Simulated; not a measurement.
# S4Li4, a composed functional: a self-consistent calculation at fixed positions

Program: an electronic-structure code (development build), plane waves with its own PAW datasets. The cell is disordered. It was generated, and needn't be a real material.

## Input

Lengths are in Å, energies in eV and positions fractional. Keys for the starting density, mixing and convergence are left out.

```yaml
crystal:
  lattice:
    - [6.443241, 0.967767, 0.092441]
    - [0.712488, 5.568286, -0.185943]
    - [-0.9096, -1.158286, 5.290206]
  atoms:
    - { symbol: S, position: [0.389871, 0.644069, 0.154358] }
    - { symbol: S, position: [0.229824, 0.203278, 0.690201] }
    - { symbol: S, position: [0.963542, 0.751984, 0.165306] }
    - { symbol: S, position: [0.612495, 0.994228, 0.38967] }
    - { symbol: Li, position: [0.809533, 0.268826, 0.832256] }
    - { symbol: Li, position: [0.579463, 0.807978, 0.814912] }
    - { symbol: Li, position: [0.205683, 0.253478, 0.200912] }
    - { symbol: Li, position: [0.098856, 0.736712, 0.691351] }
kpoints:
  mp_grid: { grid: [3, 4, 4], shift: [0.5, 0.5, 0.5] }
magnetization:
  spin_polarized: false
scf:
  occupations: { method: fermi_dirac }
  lower_state_search: "off"
hamiltonian:
  pseudopotentials: { kind: paw }
  xc:
    exchange: { pbe: { weight: 1.0, kappa: 0.972, mu: 0.1727 } }
    correlation: pbe
basis:
  ecutwfc: 420
```

## Result

- Free energy: -4392.8500 eV per cell, -549.1062 eV per atom (its zero depends on the PAW datasets)
- Energy extrapolated to zero smearing: -4392.8231 eV per cell
- Valence electrons: 36
- k-points at the start of the run: 24
- Spin: not polarised

Electrons near each atom are the smooth valence density's integral over a sphere (radii in Å: S 1.32, Li 1.40). The spheres may overlap, only waves up to 11 Å⁻¹ are summed, and the values aren't ionic charges.

| Atom | Electrons |
|---|---|
| S 1 | 4.97 |
| S 2 | 5.09 |
| S 3 | 5.04 |
| S 4 | 5.00 |
| Li 5 | 2.28 |
| Li 6 | 2.36 |
| Li 7 | 2.41 |
| Li 8 | 2.34 |

Long-wave Fourier components of the smooth valence density, as its integral over the cell times exp(-iG·r), in electrons:

| h k l | d, Å | Re | Im |
|---|---|---|---|
| 1 0 0 | 6.226 | -0.70 | -4.29 |
| 0 1 0 | 5.266 | 3.52 | 3.77 |
| 0 0 1 | 5.262 | 1.63 | -2.34 |
| 1 1 0 | 4.593 | -4.89 | 3.05 |
| 1 0 -1 | 4.277 | 0.73 | -1.98 |
| 0 1 -1 | 4.228 | -10.4 | 2.55 |
| 1 1 -1 | 4.080 | -0.98 | -0.81 |
| 1 0 1 | 3.803 | 1.84 | 1.27 |
| 1 -1 0 | 3.620 | 0.71 | 3.26 |
| 0 1 1 | 3.364 | 0.34 | 3.44 |
| 2 0 0 | 3.113 | -0.42 | -2.47 |
| 1 -1 1 | 3.109 | 2.14 | -0.36 |
| 1 1 1 | 3.057 | 6.80 | -1.61 |
| 2 1 0 | 3.010 | -0.58 | 4.52 |

This state isn't known to be the ground state.
